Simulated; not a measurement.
# Ag6Ge6Er6, PBE: a self-consistent calculation at fixed positions

Program: an electronic-structure code (development build), plane waves with its own PAW datasets. The cell is a slab in vacuum. It was generated, and needn't be a real material.

## Input

Lengths are in Å, energies in eV and positions fractional. Keys for the starting density, mixing and convergence are left out.

```yaml
crystal:
  lattice:
    - [6.709081, 0.0, 0.0]
    - [3.469921, 5.846519, 0.0]
    - [0.0, 0.0, 19.851742]
  atoms:
    - { symbol: Ag, position: [0.266881, 0.755854, 0.161237] }
    - { symbol: Ag, position: [0.237227, 0.770603, 0.382507] }
    - { symbol: Ag, position: [0.745493, 0.986685, 0.162359] }
    - { symbol: Ag, position: [0.800599, 0.944934, 0.383061] }
    - { symbol: Ag, position: [0.991653, 0.278194, 0.161506] }
    - { symbol: Ag, position: [0.000957, 0.223426, 0.389416] }
    - { symbol: Ge, position: [0.944514, 0.033116, 0.049006] }
    - { symbol: Ge, position: [0.977193, 0.031858, 0.262605] }
    - { symbol: Ge, position: [0.37193, 0.29315, 0.163945] }
    - { symbol: Ge, position: [0.324007, 0.33116, 0.377165] }
    - { symbol: Ge, position: [0.668239, 0.575352, 0.154959] }
    - { symbol: Ge, position: [0.653638, 0.661555, 0.357374] }
    - { symbol: Er, position: [0.559285, 0.405148, 0.045122] }
    - { symbol: Er, position: [0.569656, 0.431817, 0.275718] }
    - { symbol: Er, position: [0.39992, 0.012987, 0.057122] }
    - { symbol: Er, position: [0.450262, 0.921929, 0.269263] }
    - { symbol: Er, position: [0.052622, 0.534524, 0.048] }
    - { symbol: Er, position: [0.990085, 0.587182, 0.270053] }
kpoints:
  mp_grid: { grid: [3, 3, 1], shift: [0.0, 0.0, 0.0] }
magnetization:
  spin_polarized: false
scf:
  occupations: { method: fermi_dirac }
  lower_state_search: "off"
hamiltonian:
  pseudopotentials: { kind: paw }
  xc: pbe
basis:
  ecutwfc: 420
```

## Result

- Free energy: -143827.0635 eV per cell, -7990.3924 eV per atom (its zero depends on the PAW datasets)
- Energy extrapolated to zero smearing: -143825.4814 eV per cell
- Valence electrons: 330
- k-points at the start of the run: 5
- Spin: not polarised

Electrons near each atom are the smooth valence density's integral over a sphere (radii in Å: Ag 1.40, Ge 1.40, Er 1.40). The spheres may overlap, only waves up to 11 Å⁻¹ are summed, and the values aren't ionic charges.

| Atom | Electrons |
|---|---|
| Ag 1 | 18.26 |
| Ag 2 | 18.21 |
| Ag 3 | 18.32 |
| Ag 4 | 18.10 |
| Ag 5 | 18.58 |
| Ag 6 | 18.06 |
| Ge 7 | 12.96 |
| Ge 8 | 13.05 |
| Ge 9 | 13.28 |
| Ge 10 | 12.76 |
| Ge 11 | 13.72 |
| Ge 12 | 13.36 |
| Er 13 | 20.22 |
| Er 14 | 20.29 |
| Er 15 | 20.07 |
| Er 16 | 20.29 |
| Er 17 | 20.06 |
| Er 18 | 20.12 |

Long-wave Fourier components of the smooth valence density, as its integral over the cell times exp(-iG·r), in electrons:

| h k l | d, Å | Re | Im |
|---|---|---|---|
| 0 0 1 | 19.852 | 48.9 | -232 |
| 0 0 2 | 9.926 | -43.5 | -18.4 |
| 0 0 3 | 6.617 | 41.2 | -57.5 |
| 1 1 0 | 5.869 | 13.7 | -5.58 |
| 0 1 0 | 5.846 | 0.19 | -1.40 |
| 1 0 0 | 5.769 | 2.80 | 0.06 |
| 1 1 1 | 5.628 | -12.9 | -4.76 |
| 1 1 -1 | 5.628 | 5.57 | 13.7 |
| 0 1 1 | 5.608 | -2.59 | -16.4 |
| 0 1 -1 | 5.608 | -15.3 | -15.4 |
| 1 0 1 | 5.540 | -6.60 | -2.50 |
| 1 0 -1 | 5.540 | -15.3 | -2.54 |
| 1 1 2 | 5.052 | -0.09 | 17.0 |
| 1 1 -2 | 5.052 | -1.36 | 8.63 |

This state isn't known to be the ground state.
